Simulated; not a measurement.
# Se4Cu2Al2, PBE: a self-consistent calculation at fixed positions

Program: an electronic-structure code (development build), plane waves with its own PAW datasets. The cell matches entry 1542202 of the Crystallography Open Database, at 0.984 times its volume per atom.

## Input

Lengths are in Å, energies in eV and positions fractional. Keys for the starting density, mixing and convergence are left out.

```yaml
crystal:
  lattice:
    - [0.0, 5.586324, 0.0]
    - [5.586324, 0.0, 0.0]
    - [2.793162, 2.793162, -5.431176]
  atoms:
    - { symbol: Se, position: [0.375, 0.385, 0.75] }
    - { symbol: Se, position: [0.615, 0.125, 0.25] }
    - { symbol: Se, position: [0.875, 0.865, 0.75] }
    - { symbol: Se, position: [0.135, 0.625, 0.25] }
    - { symbol: Cu, position: [0.0, 0.0, 0.0] }
    - { symbol: Cu, position: [0.75, 0.25, 0.5] }
    - { symbol: Al, position: [0.5, 0.5, 0.0] }
    - { symbol: Al, position: [0.25, 0.75, 0.5] }
kpoints:
  mp_grid: { grid: [4, 4, 4], shift: [0.0, 0.0, 0.0] }
magnetization:
  spin_polarized: false
scf:
  occupations: { method: fermi_dirac }
  lower_state_search: "off"
hamiltonian:
  pseudopotentials: { kind: paw }
  xc: pbe
basis:
  ecutwfc: 420
```

## Result

- Free energy: -36206.5214 eV per cell, -4525.8152 eV per atom (its zero depends on the PAW datasets)
- Energy extrapolated to zero smearing: -36206.5213 eV per cell
- Valence electrons: 108
- k-points at the start of the run: 13
- Spin: not polarised

Electrons near each atom are the smooth valence density's integral over a sphere (radii in Å: Se 1.40, Cu 1.40, Al 1.40). The spheres may overlap, only waves up to 11 Å⁻¹ are summed, and the values aren't ionic charges.

| Atom | Electrons |
|---|---|
| Se 1 | 15.24 |
| Se 2 | 15.24 |
| Se 3 | 15.24 |
| Se 4 | 15.24 |
| Cu 5 | 18.56 |
| Cu 6 | 18.56 |
| Al 7 | 2.35 |
| Al 8 | 2.35 |

Long-wave Fourier components of the smooth valence density, as its integral over the cell times exp(-iG·r), in electrons:

| h k l | d, Å | Re | Im |
|---|---|---|---|
| 0 1 0 | 4.968 | 14.3 | -14.3 |
| 0 1 1 | 4.968 | 14.3 | 14.3 |
| 1 0 0 | 4.968 | 14.3 | 14.3 |
| 1 0 1 | 4.968 | 14.3 | -14.3 |
| 1 1 0 | 3.195 | 31.1 | 45.3 |
| 1 1 2 | 3.195 | 31.1 | -45.3 |
| 1 -1 1 | 3.195 | 31.1 | 45.3 |
| 1 -1 -1 | 3.195 | 31.1 | -45.3 |
| 0 1 2 | 3.038 | 15.2 | -15.2 |
| 0 1 -1 | 3.038 | 15.2 | 15.2 |
| 1 0 2 | 3.038 | 15.2 | 15.2 |
| 1 0 -1 | 3.038 | 15.2 | -15.2 |
| 0 2 1 | 2.793 | -12.5 | 0.00 |
| 2 0 1 | 2.793 | -12.5 | 0.00 |

This state isn't known to be the ground state.
